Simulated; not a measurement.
# Pr2Pb6, PBE: a self-consistent calculation at fixed positions

Program: an electronic-structure code (development build), plane waves with its own PAW datasets. The cell matches entry 1539056 of the Crystallography Open Database, at 1.047 times its volume per atom.

## Input

Lengths are in Å, energies in eV and positions fractional. Keys for the starting density, mixing and convergence are left out.

```yaml
crystal:
  lattice:
    - [4.94201549, 0.0, 0.0]
    - [0.0, 4.94201549, 0.0]
    - [0.0, 0.0, 9.88403098]
  atoms:
    - { symbol: Pr, position: [0.0, 0.0, 0.0], spin: 2.0 }
    - { symbol: Pr, position: [0.0, 0.0, 0.5], spin: -2.0 }
    - { symbol: Pb, position: [0.0, 0.5, 0.25] }
    - { symbol: Pb, position: [0.0, 0.5, 0.75] }
    - { symbol: Pb, position: [0.5, 0.0, 0.25] }
    - { symbol: Pb, position: [0.5, 0.0, 0.75] }
    - { symbol: Pb, position: [0.5, 0.5, 0.0] }
    - { symbol: Pb, position: [0.5, 0.5, 0.5] }
kpoints:
  mp_grid: { grid: [4, 4, 2], shift: [0.0, 0.0, 0.0] }
magnetization:
  spin_polarized: true
scf:
  occupations: { method: fermi_dirac }
hamiltonian:
  pseudopotentials: { kind: paw }
  xc: pbe
basis:
  ecutwfc: 420
```

## Result

- Free energy: -85310.9022 eV per cell, -10663.8628 eV per atom (its zero depends on the PAW datasets)
- Energy extrapolated to zero smearing: -85310.7201 eV per cell
- Valence electrons: 110
- k-points at the start of the run: 20 (the crystal's symmetry wasn't imposed)
- Spin: collinear
- Total spin moment of the cell: about 0.0 μB

Electrons near each atom are the smooth valence density's integral over a sphere (radii in Å: Pr 1.40, Pb 1.40). The spheres may overlap, only waves up to 11 Å⁻¹ are summed, and the values aren't ionic charges. The spin moments are the program's own, from other spheres that don't overlap.

| Atom | Electrons | Spin moment, μB |
|---|---|---|
| Pr 1 | 10.43 | 2.32 |
| Pr 2 | 10.43 | -2.32 |
| Pb 3 | 12.03 | 0.00 |
| Pb 4 | 12.03 | 0.00 |
| Pb 5 | 12.03 | 0.00 |
| Pb 6 | 12.03 | 0.00 |
| Pb 7 | 12.03 | 0.01 |
| Pb 8 | 12.03 | -0.01 |

Long-wave Fourier components of the smooth valence density, as its integral over the cell times exp(-iG·r), in electrons:

| h k l | d, Å | Re | Im |
|---|---|---|---|
| 0 0 2 | 4.942 | -3.28 | 0.00 |
| 0 1 0 | 4.942 | -3.28 | 0.00 |
| 1 0 0 | 4.942 | -3.27 | 0.00 |
| 0 1 2 | 3.494 | -3.80 | 0.00 |
| 0 1 -2 | 3.494 | -3.80 | 0.00 |
| 1 0 2 | 3.494 | -3.80 | 0.00 |
| 1 0 -2 | 3.494 | -3.80 | 0.00 |
| 1 1 0 | 3.494 | -3.80 | 0.00 |
| 1 -1 0 | 3.494 | -3.80 | 0.00 |
| 1 1 2 | 2.853 | 52.8 | 0.00 |
| 1 1 -2 | 2.853 | 52.8 | 0.00 |
| 1 -1 2 | 2.853 | 52.8 | 0.00 |
| 1 -1 -2 | 2.853 | 52.8 | 0.00 |
| 0 0 4 | 2.471 | 43.6 | 0.00 |

This state isn't known to be the ground state. An open f shell has many self-consistent states, and a run often ends in a higher one.
